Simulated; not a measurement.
# Li4Pb2Cd2, r2SCAN: a self-consistent calculation at fixed positions

Program: an electronic-structure code (development build), plane waves with its own PAW datasets. The cell is strained, with displaced atoms. It was generated, and needn't be a real material.

## Input

Lengths are in Å, energies in eV and positions fractional. Keys for the starting density, mixing and convergence are left out.

```yaml
crystal:
  lattice:
    - [-3.523172, -0.17525, 3.409016]
    - [3.315819, -0.172359, 3.201663]
    - [0.00289, 6.790053, -0.347609]
  atoms:
    - { symbol: Li, position: [0.018429, 0.544115, 0.286289] }
    - { symbol: Li, position: [0.494528, 0.986563, 0.79639] }
    - { symbol: Pb, position: [0.915957, 0.981577, 0.981104] }
    - { symbol: Pb, position: [0.450057, 0.5064, 0.51114] }
    - { symbol: Cd, position: [0.055224, 0.452385, 0.710017] }
    - { symbol: Cd, position: [0.473795, 0.073109, 0.209919] }
    - { symbol: Li, position: [0.035977, 0.027429, 0.504301] }
    - { symbol: Li, position: [0.528935, 0.570106, 0.989914] }
kpoints:
  mp_grid: { grid: [4, 4, 3], shift: [0.0, 0.0, 0.0] }
magnetization:
  spin_polarized: false
scf:
  occupations: { method: methfessel_paxton, width: 0.1187 }
  lower_state_search: "off"
hamiltonian:
  pseudopotentials: { kind: paw }
  xc: r2scan
basis:
  ecutwfc: 500
```

## Result

- Free energy: -41198.3744 eV per cell, -5149.7968 eV per atom (its zero depends on the PAW datasets)
- Energy extrapolated to zero smearing: -41198.3756 eV per cell
- Valence electrons: 80
- k-points at the start of the run: 26
- Spin: not polarised

Electrons near each atom are the smooth valence density's integral over a sphere (radii in Å: Li 1.40, Pb 1.40, Cd 1.40). The spheres may overlap, only waves up to 11 Å⁻¹ are summed, and the values aren't ionic charges.

| Atom | Electrons |
|---|---|
| Li 1 | 2.70 |
| Li 2 | 2.94 |
| Pb 3 | 12.25 |
| Pb 4 | 12.33 |
| Cd 5 | 18.97 |
| Cd 6 | 18.84 |
| Li 7 | 2.76 |
| Li 8 | 2.72 |

Long-wave Fourier components of the smooth valence density, as its integral over the cell times exp(-iG·r), in electrons:

| h k l | d, Å | Re | Im |
|---|---|---|---|
| 0 0 1 | 6.762 | 0.12 | 2.51 |
| 1 0 0 | 4.889 | -1.80 | -6.89 |
| 0 1 0 | 4.597 | -0.76 | -9.24 |
| 1 0 -1 | 4.109 | 2.74 | -16.2 |
| 0 1 -1 | 3.942 | 25.4 | 25.0 |
| 1 0 1 | 3.830 | 6.39 | 34.2 |
| 0 1 1 | 3.676 | 20.2 | -21.6 |
| 1 -1 0 | 3.415 | -7.69 | 6.89 |
| 0 0 2 | 3.381 | -8.26 | -11.1 |
| 1 1 0 | 3.288 | -13.8 | 10.6 |
| 1 1 -1 | 3.085 | -5.07 | 2.10 |
| 1 -1 1 | 3.053 | -17.0 | -1.28 |
| 1 -1 -1 | 3.043 | 16.2 | -4.70 |
| 1 0 -2 | 2.883 | 3.98 | 5.09 |

This state isn't known to be the ground state.
